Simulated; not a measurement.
# Ca3Be7Au2, r2SCAN with spin-orbit coupling: a self-consistent calculation at fixed positions

Program: an electronic-structure code (development build), plane waves with its own PAW datasets. The cell is a known structure type with other elements put in, at an estimated volume. It was generated, and needn't be a real material.

## Input

Lengths are in Å, energies in eV and positions fractional. Keys for the starting density, mixing and convergence are left out.

```yaml
crystal:
  lattice:
    - [2.616773, 4.532378, 0.0]
    - [-2.616773, 4.532378, 0.0]
    - [0.0, -3.021586, 8.324201]
  atoms:
    - { symbol: Ca, position: [0.1429, 0.1429, 0.4287] }
    - { symbol: Ca, position: [0.8571, 0.8571, 0.5713] }
    - { symbol: Be, position: [0.581, 0.581, 0.254] }
    - { symbol: Be, position: [0.092, 0.581, 0.254] }
    - { symbol: Be, position: [0.581, 0.092, 0.254] }
    - { symbol: Be, position: [0.908, 0.419, 0.746] }
    - { symbol: Be, position: [0.419, 0.419, 0.746] }
    - { symbol: Be, position: [0.419, 0.908, 0.746] }
    - { symbol: Be, position: [0.5, 0.5, 0.5] }
    - { symbol: Ca, position: [0.0, 0.0, 0.0] }
    - { symbol: Au, position: [0.3356, 0.3356, 0.0068] }
    - { symbol: Au, position: [0.6644, 0.6644, 0.9932] }
kpoints:
  mp_grid: { grid: [4, 4, 2], shift: [0.0, 0.0, 0.5] }
magnetization:
  noncollinear: true
  spin_orbit: true
scf:
  occupations: { method: fermi_dirac }
hamiltonian:
  pseudopotentials: { kind: paw_fr }
  xc: r2scan
basis:
  ecutwfc: 500
```

## Result

- Free energy: -32393.2575 eV per cell, -2699.4381 eV per atom (its zero depends on the PAW datasets)
- Energy extrapolated to zero smearing: -32393.1746 eV per cell
- Valence electrons: 82
- k-points at the start of the run: 10
- Spin: spinor wavefunctions, with every site's spin moment under 0.01 μB

Electrons near each atom are the smooth valence density's integral over a sphere (radii in Å: Ca 1.40, Be 1.31, Au 1.40). The spheres may overlap, only waves up to 11 Å⁻¹ are summed, and the values aren't ionic charges.

| Atom | Electrons |
|---|---|
| Ca 1 | 8.54 |
| Ca 2 | 8.54 |
| Be 3 | 1.64 |
| Be 4 | 1.64 |
| Be 5 | 1.64 |
| Be 6 | 1.64 |
| Be 7 | 1.64 |
| Be 8 | 1.64 |
| Be 9 | 1.65 |
| Ca 10 | 8.48 |
| Au 11 | 17.94 |
| Au 12 | 17.94 |

Long-wave Fourier components of the smooth valence density, as its integral over the cell times exp(-iG·r), in electrons:

| h k l | d, Å | Re | Im |
|---|---|---|---|
| 0 0 1 | 8.324 | 26.2 | 0.00 |
| 0 1 0 | 4.460 | -2.35 | 0.00 |
| 1 0 0 | 4.460 | -2.35 | 0.00 |
| 1 1 -1 | 4.460 | -2.35 | 0.00 |
| 0 1 -1 | 4.260 | -9.86 | 0.00 |
| 1 0 -1 | 4.260 | -9.86 | 0.00 |
| 1 1 0 | 4.260 | -9.86 | 0.00 |
| 0 0 2 | 4.162 | 39.9 | 0.00 |
| 0 1 1 | 3.668 | -18.5 | 0.00 |
| 1 0 1 | 3.668 | -18.5 | 0.00 |
| 1 1 -2 | 3.668 | -18.4 | 0.00 |
| 0 1 -2 | 3.356 | -7.18 | 0.00 |
| 1 0 -2 | 3.356 | -7.18 | 0.00 |
| 1 1 1 | 3.356 | -7.16 | 0.00 |

This state isn't known to be the ground state.
